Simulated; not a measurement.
# Bi2K2F12, a composed functional: a self-consistent calculation at fixed positions

Program: an electronic-structure code (development build), plane waves with its own PAW datasets. The cell is a slab in vacuum. It was generated, and needn't be a real material.

## Input

Lengths are in Å, energies in eV and positions fractional. Keys for the starting density, mixing and convergence are left out.

```yaml
crystal:
  lattice:
    - [10.04018, 0.0, 0.0]
    - [-0.020946, -5.206349, 0.0]
    - [0.0, 0.0, 21.61978803]
  atoms:
    - { symbol: Bi, position: [0.244568, 0.017622, 0.4342347] }
    - { symbol: Bi, position: [0.758525, 0.960214, 0.43255654] }
    - { symbol: K, position: [0.994848, 0.497069, 0.54449266] }
    - { symbol: K, position: [0.501723, 0.526078, 0.55051261] }
    - { symbol: F, position: [0.228967, 0.724061, 0.49150994] }
    - { symbol: F, position: [0.722723, 0.710677, 0.60684166] }
    - { symbol: F, position: [0.240963, 0.321373, 0.59263086] }
    - { symbol: F, position: [0.766156, 0.275537, 0.49856607] }
    - { symbol: F, position: [0.09354, 0.133031, 0.48454022] }
    - { symbol: F, position: [0.883367, 0.719615, 0.46434303] }
    - { symbol: F, position: [0.091531, 0.827368, 0.60018758] }
    - { symbol: F, position: [0.897079, 0.265582, 0.39315834] }
    - { symbol: F, position: [0.608691, 0.127888, 0.60320255] }
    - { symbol: F, position: [0.400339, 0.71768, 0.39321333] }
    - { symbol: F, position: [0.628339, 0.839926, 0.50192167] }
    - { symbol: F, position: [0.391524, 0.288882, 0.45561874] }
kpoints:
  mp_grid: { grid: [2, 4, 1], shift: [0.0, 0.0, 0.0] }
magnetization:
  spin_polarized: false
scf:
  occupations: { method: fermi_dirac }
  lower_state_search: "off"
hamiltonian:
  pseudopotentials: { kind: paw }
  xc: { exchange: r2scan, correlation: pbesol }
efield:
  axis: 3
  dipole_correction: true
basis:
  ecutwfc: 500
```

## Result

- Free energy: -37667.7471 eV per cell, -2354.2342 eV per atom (its zero depends on the PAW datasets)
- Energy extrapolated to zero smearing: -37667.3295 eV per cell
- Valence electrons: 132
- k-points at the start of the run: 6
- Spin: not polarised

Electrons near each atom are the smooth valence density's integral over a sphere (radii in Å: Bi 1.40, K 1.40, F 0.96). The spheres may overlap, only waves up to 11 Å⁻¹ are summed, and the values aren't ionic charges.

| Atom | Electrons |
|---|---|
| Bi 1 | 12.86 |
| Bi 2 | 12.83 |
| K 3 | 7.90 |
| K 4 | 7.86 |
| F 5 | 6.75 |
| F 6 | 6.40 |
| F 7 | 6.44 |
| F 8 | 6.66 |
| F 9 | 6.76 |
| F 10 | 6.81 |
| F 11 | 6.45 |
| F 12 | 6.64 |
| F 13 | 6.41 |
| F 14 | 6.60 |
| F 15 | 6.71 |
| F 16 | 6.70 |

Long-wave Fourier components of the smooth valence density, as its integral over the cell times exp(-iG·r), in electrons:

| h k l | d, Å | Re | Im |
|---|---|---|---|
| 0 0 1 | 21.620 | -119 | -3.28 |
| 0 0 2 | 10.810 | 83.5 | 6.99 |
| 1 0 0 | 10.040 | 3.10 | 2.43 |
| 1 0 1 | 9.106 | -4.96 | -3.24 |
| 1 0 -1 | 9.106 | -1.66 | -0.57 |
| 1 0 2 | 7.356 | 6.29 | 3.02 |
| 1 0 -2 | 7.356 | 1.28 | -1.56 |
| 0 0 3 | 7.207 | -39.8 | -11.2 |
| 1 0 3 | 5.855 | -6.51 | -2.55 |
| 1 0 -3 | 5.855 | -1.93 | 2.82 |
| 0 0 4 | 5.405 | 2.50 | 15.6 |
| 0 1 0 | 5.206 | 12.3 | 4.63 |
| 0 1 1 | 5.062 | -12.3 | -13.3 |
| 0 1 -1 | 5.062 | -9.10 | 5.35 |

This state isn't known to be the ground state.
